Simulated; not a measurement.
# PdCs2I6, PBE: a self-consistent calculation at fixed positions

Program: an electronic-structure code (development build), plane waves with its own PAW datasets. The cell is a slab in vacuum. It was generated, and needn't be a real material.

## Input

Lengths are in Å, energies in eV and positions fractional. Keys for the starting density, mixing and convergence are left out.

```yaml
crystal:
  lattice:
    - [7.748095, 0.0, 0.0]
    - [3.695106, -6.691616, 0.0]
    - [0.0, 0.0, 14.16597]
  atoms:
    - { symbol: Pd, position: [0.316924, 0.303222, 0.40231] }
    - { symbol: Cs, position: [0.298189, 0.300957, 0.059323] }
    - { symbol: Cs, position: [0.994303, 0.970227, 0.283102] }
    - { symbol: I, position: [0.30888, 0.814666, 0.055602] }
    - { symbol: I, position: [0.814086, 0.287404, 0.053098] }
    - { symbol: I, position: [0.004056, 0.458659, 0.294562] }
    - { symbol: I, position: [0.488598, 0.966349, 0.291225] }
    - { symbol: I, position: [0.474048, 0.460155, 0.279349] }
    - { symbol: I, position: [0.782014, 0.821142, 0.05403] }
kpoints:
  mp_grid: { grid: [3, 3, 1], shift: [0.5, 0.0, 0.0] }
magnetization:
  spin_polarized: false
scf:
  occupations: { method: fermi_dirac }
  lower_state_search: "off"
hamiltonian:
  pseudopotentials: { kind: paw }
  xc: pbe
basis:
  ecutwfc: 420
```

## Result

- Free energy: -63395.9809 eV per cell, -7043.9979 eV per atom (its zero depends on the PAW datasets)
- Energy extrapolated to zero smearing: -63395.8298 eV per cell
- Valence electrons: 138
- k-points at the start of the run: 5
- Spin: not polarised

Electrons near each atom are the smooth valence density's integral over a sphere (radii in Å: Pd 1.40, Cs 1.40, I 1.40). The spheres may overlap, only waves up to 11 Å⁻¹ are summed, and the values aren't ionic charges.

| Atom | Electrons |
|---|---|
| Pd 1 | 17.08 |
| Cs 2 | 6.69 |
| Cs 3 | 6.69 |
| I 4 | 14.99 |
| I 5 | 14.98 |
| I 6 | 15.05 |
| I 7 | 15.03 |
| I 8 | 15.02 |
| I 9 | 14.97 |

Long-wave Fourier components of the smooth valence density, as its integral over the cell times exp(-iG·r), in electrons:

| h k l | d, Å | Re | Im |
|---|---|---|---|
| 0 0 1 | 14.166 | 26.8 | -86.2 |
| 0 0 2 | 7.083 | -0.65 | 5.91 |
| 1 0 0 | 6.783 | -13.2 | -10.5 |
| 0 1 0 | 6.692 | -6.18 | -12.2 |
| 1 1 0 | 6.627 | -15.1 | 4.46 |
| 1 0 1 | 6.118 | -1.95 | 31.7 |
| 1 0 -1 | 6.118 | 17.6 | 8.99 |
| 0 1 1 | 6.051 | 2.50 | 27.1 |
| 0 1 -1 | 6.051 | 21.9 | 10.6 |
| 1 1 1 | 6.003 | 22.6 | -1.26 |
| 1 1 -1 | 6.003 | 14.1 | -27.3 |
| 1 0 2 | 4.899 | 25.4 | -3.50 |
| 1 0 -2 | 4.899 | -11.7 | 13.7 |
| 0 1 2 | 4.864 | 28.5 | -8.76 |

This state isn't known to be the ground state.
